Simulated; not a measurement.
# Pt3Sc, PBE with spin-orbit coupling: a self-consistent calculation at fixed positions

Program: an electronic-structure code (development build), plane waves with its own PAW datasets. The cell is a known structure type with other elements put in, at an estimated volume, with no exact symmetry. It was generated, and needn't be a real material.

## Input

Lengths are in Å, energies in eV and positions fractional. Keys for the starting density, mixing and convergence are left out.

```yaml
crystal:
  lattice:
    - [3.86239557, 0.08362449, 0.00046692]
    - [0.08362449, 3.90143935, -0.06201675]
    - [0.00046692, -0.06201675, 3.96992194]
  atoms:
    - { symbol: Pt, position: [0.993481, 0.490083, 0.465826] }
    - { symbol: Pt, position: [0.4994, 0.992007, 0.506518] }
    - { symbol: Pt, position: [0.491857, 0.484125, 0.979227] }
    - { symbol: Sc, position: [0.989697, 0.007982, 0.980355] }
kpoints:
  mp_grid: { grid: [5, 5, 5], shift: [0.0, 0.0, 0.0] }
magnetization:
  noncollinear: true
  spin_orbit: true
scf:
  occupations: { method: fermi_dirac }
hamiltonian:
  pseudopotentials: { kind: paw_fr }
  xc: pbe
basis:
  ecutwfc: 420
```

## Result

- Free energy: -39812.4234 eV per cell, -9953.1058 eV per atom (its zero depends on the PAW datasets)
- Energy extrapolated to zero smearing: -39812.3850 eV per cell
- Valence electrons: 65
- k-points at the start of the run: 63
- Spin: spinor wavefunctions, with every site's spin moment under 0.01 μB

Electrons near each atom are the smooth valence density's integral over a sphere (radii in Å: Pt 1.40, Sc 1.40). The spheres may overlap, only waves up to 11 Å⁻¹ are summed, and the values aren't ionic charges.

| Atom | Electrons |
|---|---|
| Pt 1 | 17.22 |
| Pt 2 | 17.22 |
| Pt 3 | 17.22 |
| Sc 4 | 10.03 |

Long-wave Fourier components of the smooth valence density, as its integral over the cell times exp(-iG·r), in electrons:

| h k l | d, Å | Re | Im |
|---|---|---|---|
| 0 0 1 | 3.968 | -5.39 | 0.40 |
| 0 1 0 | 3.897 | -5.41 | -1.88 |
| 1 0 0 | 3.860 | -5.45 | 0.32 |
| 0 1 -1 | 2.825 | -4.38 | -3.24 |
| 1 1 0 | 2.804 | -4.23 | 0.01 |
| 1 0 1 | 2.769 | -3.74 | -3.62 |
| 1 0 -1 | 2.765 | -3.95 | 2.64 |
| 0 1 1 | 2.738 | -4.20 | 0.79 |
| 1 -1 0 | 2.685 | -4.01 | 0.85 |
| 1 1 -1 | 2.314 | 28.7 | -0.50 |
| 1 1 1 | 2.267 | 27.3 | 5.33 |
| 1 -1 1 | 2.248 | 27.3 | 2.53 |
| 1 -1 -1 | 2.201 | 26.5 | -3.14 |
| 0 0 2 | 1.984 | 21.9 | 4.69 |

This state isn't known to be the ground state.
